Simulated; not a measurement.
# Mg8Au4, r2SCAN: a self-consistent calculation at fixed positions

Program: an electronic-structure code (development build), plane waves with its own PAW datasets. The cell matches entry 1510233 of the Crystallography Open Database, at 0.991 times its volume per atom.

## Input

Lengths are in Å, energies in eV and positions fractional. Keys for the starting density, mixing and convergence are left out.

```yaml
crystal:
  lattice:
    - [6.095406, 0.0, 0.0]
    - [0.0, 4.506254, 0.0]
    - [0.0, 0.0, 8.230891]
  atoms:
    - { symbol: Mg, position: [0.811, 0.25, 0.071] }
    - { symbol: Mg, position: [0.689, 0.75, 0.571] }
    - { symbol: Mg, position: [0.311, 0.25, 0.429] }
    - { symbol: Mg, position: [0.189, 0.75, 0.929] }
    - { symbol: Au, position: [0.284, 0.25, 0.101] }
    - { symbol: Au, position: [0.216, 0.75, 0.601] }
    - { symbol: Au, position: [0.784, 0.25, 0.399] }
    - { symbol: Au, position: [0.716, 0.75, 0.899] }
    - { symbol: Mg, position: [0.468, 0.25, 0.775] }
    - { symbol: Mg, position: [0.032, 0.75, 0.275] }
    - { symbol: Mg, position: [0.968, 0.25, 0.725] }
    - { symbol: Mg, position: [0.532, 0.75, 0.225] }
kpoints:
  mp_grid: { grid: [3, 4, 3], shift: [0.0, 0.0, 0.5] }
magnetization:
  spin_polarized: false
scf:
  occupations: { method: fermi_dirac }
  lower_state_search: "off"
hamiltonian:
  pseudopotentials: { kind: paw }
  xc: r2scan
basis:
  ecutwfc: 500
```

## Result

- Free energy: -68071.3761 eV per cell, -5672.6147 eV per atom (its zero depends on the PAW datasets)
- Energy extrapolated to zero smearing: -68071.3264 eV per cell
- Valence electrons: 156
- k-points at the start of the run: 12
- Spin: not polarised

Electrons near each atom are the smooth valence density's integral over a sphere (radii in Å: Mg 1.40, Au 1.40). The spheres may overlap, only waves up to 11 Å⁻¹ are summed, and the values aren't ionic charges.

| Atom | Electrons |
|---|---|
| Mg 1 | 9.05 |
| Mg 2 | 9.05 |
| Mg 3 | 9.05 |
| Mg 4 | 9.05 |
| Au 5 | 17.94 |
| Au 6 | 17.94 |
| Au 7 | 17.94 |
| Au 8 | 17.94 |
| Mg 9 | 8.94 |
| Mg 10 | 8.94 |
| Mg 11 | 8.94 |
| Mg 12 | 8.94 |

Long-wave Fourier components of the smooth valence density, as its integral over the cell times exp(-iG·r), in electrons:

| h k l | d, Å | Re | Im |
|---|---|---|---|
| 1 0 1 | 4.898 | -4.50 | 0.00 |
| 1 0 -1 | 4.898 | -4.50 | 0.00 |
| 0 0 2 | 4.115 | 6.99 | 0.00 |
| 0 1 1 | 3.953 | -16.3 | 0.00 |
| 0 1 -1 | 3.953 | 16.3 | 0.00 |
| 1 0 2 | 3.411 | -25.2 | 0.00 |
| 1 0 -2 | 3.411 | 25.2 | 0.00 |
| 1 1 1 | 3.316 | -16.3 | 0.00 |
| 1 1 -1 | 3.316 | -16.3 | 0.00 |
| 1 -1 1 | 3.316 | 16.3 | 0.00 |
| 1 -1 -1 | 3.316 | 16.3 | 0.00 |
| 2 0 0 | 3.048 | -37.7 | 0.00 |
| 2 0 1 | 2.858 | 8.61 | 0.00 |
| 2 0 -1 | 2.858 | -8.61 | 0.00 |

This state isn't known to be the ground state.
